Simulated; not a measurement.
# CaPb2, r2SCAN: a self-consistent calculation at fixed positions

Program: an electronic-structure code (development build), plane waves with its own PAW datasets. The cell is a known structure type with other elements put in, then strained and with its atoms displaced. It was generated, and needn't be a real material.

## Input

Lengths are in Å, energies in eV and positions fractional. Keys for the starting density, mixing and convergence are left out.

```yaml
crystal:
  lattice:
    - [2.104772, 3.605655, 0.021696]
    - [-2.05181, 3.575077, 0.008634]
    - [0.020293, 0.027205, 6.398671]
  atoms:
    - { symbol: Ca, position: [0.979077, 0.99066, 0.972483] }
    - { symbol: Pb, position: [0.281289, 0.35508, 0.277824] }
    - { symbol: Pb, position: [0.673487, 0.66887, 0.742255] }
kpoints:
  mp_grid: { grid: [5, 5, 3], shift: [0.5, 0.0, 0.0] }
magnetization:
  spin_polarized: false
scf:
  occupations: { method: cold, width: 0.0395 }
  lower_state_search: "off"
hamiltonian:
  pseudopotentials: { kind: paw }
  xc: r2scan
basis:
  ecutwfc: 500
```

## Result

- Free energy: -25661.8408 eV per cell, -8553.9469 eV per atom (its zero depends on the PAW datasets)
- Energy extrapolated to zero smearing: -25661.8405 eV per cell
- Valence electrons: 38
- k-points at the start of the run: 38
- Spin: not polarised

Electrons near each atom are the smooth valence density's integral over a sphere (radii in Å: Ca 1.40, Pb 1.40). The spheres may overlap, only waves up to 11 Å⁻¹ are summed, and the values aren't ionic charges.

| Atom | Electrons |
|---|---|
| Ca 1 | 8.67 |
| Pb 2 | 11.97 |
| Pb 3 | 12.11 |

Long-wave Fourier components of the smooth valence density, as its integral over the cell times exp(-iG·r), in electrons:

| h k l | d, Å | Re | Im |
|---|---|---|---|
| 0 0 1 | 6.398 | 5.66 | 1.65 |
| 1 0 0 | 3.620 | 0.55 | 0.04 |
| 1 1 0 | 3.590 | -4.35 | 0.50 |
| 0 1 0 | 3.574 | -3.32 | 1.13 |
| 0 0 2 | 3.199 | -9.85 | 3.98 |
| 1 0 1 | 3.164 | -8.59 | 0.62 |
| 1 1 1 | 3.142 | 18.7 | 2.05 |
| 1 0 -1 | 3.138 | 20.6 | 2.86 |
| 0 1 -1 | 3.122 | 19.4 | -0.81 |
| 1 1 -1 | 3.120 | -5.39 | -1.37 |
| 0 1 1 | 3.119 | -6.19 | 2.97 |
| 1 0 2 | 2.409 | 10.1 | 2.19 |
| 1 1 2 | 2.398 | 8.62 | 2.01 |
| 1 0 -2 | 2.386 | 5.78 | -0.57 |

This state isn't known to be the ground state.
